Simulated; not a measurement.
# KLaO2, PBE: a self-consistent calculation at fixed positions

Program: an electronic-structure code (development build), plane waves with its own PAW datasets. The cell is a slab in vacuum. It was generated, and needn't be a real material.

## Input

Lengths are in Å, energies in eV and positions fractional. Keys for the starting density, mixing and convergence are left out.

```yaml
crystal:
  lattice:
    - [3.727519, 0.0, 0.0]
    - [-2.032956, 3.197014, 0.0]
    - [0.0, 0.0, 22.43526418]
  atoms:
    - { symbol: K, position: [0.792559, 0.211914, 0.52835033] }
    - { symbol: La, position: [0.47309, 0.548274, 0.39614884] }
    - { symbol: O, position: [0.140074, 0.878917, 0.45472326] }
    - { symbol: O, position: [0.46218, 0.526353, 0.60385116] }
kpoints:
  mp_grid: { grid: [6, 6, 1], shift: [0.0, 0.5, 0.0] }
magnetization:
  spin_polarized: false
scf:
  occupations: { method: fermi_dirac }
hamiltonian:
  pseudopotentials: { kind: paw }
  xc: pbe
basis:
  ecutwfc: 420
efield:
  axis: 3
  dipole_correction: true
```

## Result

- Free energy: -8920.3503 eV per cell, -2230.0876 eV per atom (its zero depends on the PAW datasets)
- Energy extrapolated to zero smearing: -8920.1677 eV per cell
- Valence electrons: 32
- k-points at the start of the run: 18
- Spin: not polarised

Electrons near each atom are the smooth valence density's integral over a sphere (radii in Å: K 1.40, La 1.40, O 0.95). The spheres may overlap, only waves up to 11 Å⁻¹ are summed, and the values aren't ionic charges.

| Atom | Electrons |
|---|---|
| K 1 | 7.91 |
| La 2 | 8.24 |
| O 3 | 5.58 |
| O 4 | 5.21 |

Long-wave Fourier components of the smooth valence density, as the integral over the cell of the density times exp(-iG·r), in electrons:

| h k l | d, Å | Re | Im |
|---|---|---|---|
| 0 0 1 | 22.435 | -27.7 | -2.92 |
| 0 0 2 | 11.218 | 17.0 | 4.13 |
| 0 0 3 | 7.478 | -5.01 | -3.34 |
| 0 0 4 | 5.609 | -3.68 | 1.58 |
| 0 0 5 | 4.487 | 6.88 | -0.05 |
| 0 0 6 | 3.739 | -5.32 | -0.70 |
| 1 -1 0 | 3.293 | 3.19 | 1.72 |
| 1 -1 1 | 3.259 | -3.23 | -1.67 |
| 1 -1 -1 | 3.259 | 0.12 | -0.46 |
| 0 0 7 | 3.205 | 1.53 | 0.87 |
| 0 1 0 | 3.197 | -3.93 | 0.13 |
| 0 1 1 | 3.165 | 4.46 | -0.62 |
| 0 1 -1 | 3.165 | 0.14 | 1.30 |
| 1 -1 2 | 3.160 | 0.76 | 0.62 |

This state isn't known to be the ground state.
